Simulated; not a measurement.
# Ni2S2Tl, PBE: a self-consistent calculation at fixed positions

Program: an electronic-structure code (development build), plane waves with its own PAW datasets. The cell is strained, with displaced atoms. It was generated, and needn't be a real material.

## Input

Lengths are in Å, energies in eV and positions fractional. Keys for the starting density, mixing and convergence are left out.

```yaml
crystal:
  lattice:
    - [0.009043, 3.782908, 0.096955]
    - [3.737401, 0.009043, 0.030363]
    - [1.822096, 1.732722, -6.712923]
  atoms:
    - { symbol: Ni, position: [0.749484, 0.240726, 0.509566] }
    - { symbol: Ni, position: [0.255866, 0.737566, 0.495067] }
    - { symbol: S, position: [0.388355, 0.358219, 0.27726] }
    - { symbol: S, position: [0.640432, 0.638792, 0.715475] }
    - { symbol: Tl, position: [0.99523, 0.00297, 0.996849] }
kpoints:
  mp_grid: { grid: [5, 5, 3], shift: [0.0, 0.5, 0.0] }
magnetization:
  spin_polarized: false
scf:
  occupations: { method: gaussian, width: 0.0372 }
  lower_state_search: "off"
hamiltonian:
  pseudopotentials: { kind: paw }
  xc: pbe
basis:
  ecutwfc: 420
```

## Result

- Free energy: -24928.7653 eV per cell, -4985.7531 eV per atom (its zero depends on the PAW datasets)
- Energy extrapolated to zero smearing: -24928.7617 eV per cell
- Valence electrons: 61
- k-points at the start of the run: 38
- Spin: not polarised

Electrons near each atom are the smooth valence density's integral over a sphere (radii in Å: Ni 1.38, S 1.32, Tl 1.40). The spheres may overlap, only waves up to 11 Å⁻¹ are summed, and the values aren't ionic charges.

| Atom | Electrons |
|---|---|
| Ni 1 | 17.67 |
| Ni 2 | 17.64 |
| S 3 | 5.29 |
| S 4 | 5.33 |
| Tl 5 | 11.16 |

Long-wave Fourier components of the smooth valence density, as its integral over the cell times exp(-iG·r), in electrons:

| h k l | d, Å | Re | Im |
|---|---|---|---|
| 0 0 1 | 6.769 | -24.5 | 0.66 |
| 1 0 0 | 3.688 | 2.86 | 0.69 |
| 0 1 0 | 3.617 | 3.58 | -0.22 |
| 1 0 1 | 3.594 | 3.64 | 0.69 |
| 0 1 1 | 3.588 | 5.51 | -0.03 |
| 0 0 2 | 3.385 | 30.5 | -0.80 |
| 1 0 -1 | 2.971 | 12.8 | -0.41 |
| 0 1 -1 | 2.901 | 9.94 | -0.39 |
| 0 1 2 | 2.857 | 7.96 | 0.26 |
| 1 0 2 | 2.829 | 12.5 | 0.17 |
| 1 1 1 | 2.663 | -15.4 | -1.00 |
| 1 -1 0 | 2.652 | -15.3 | 2.05 |
| 1 1 0 | 2.518 | 29.9 | 1.36 |
| 1 -1 -1 | 2.489 | 29.6 | -1.53 |

This state isn't known to be the ground state.
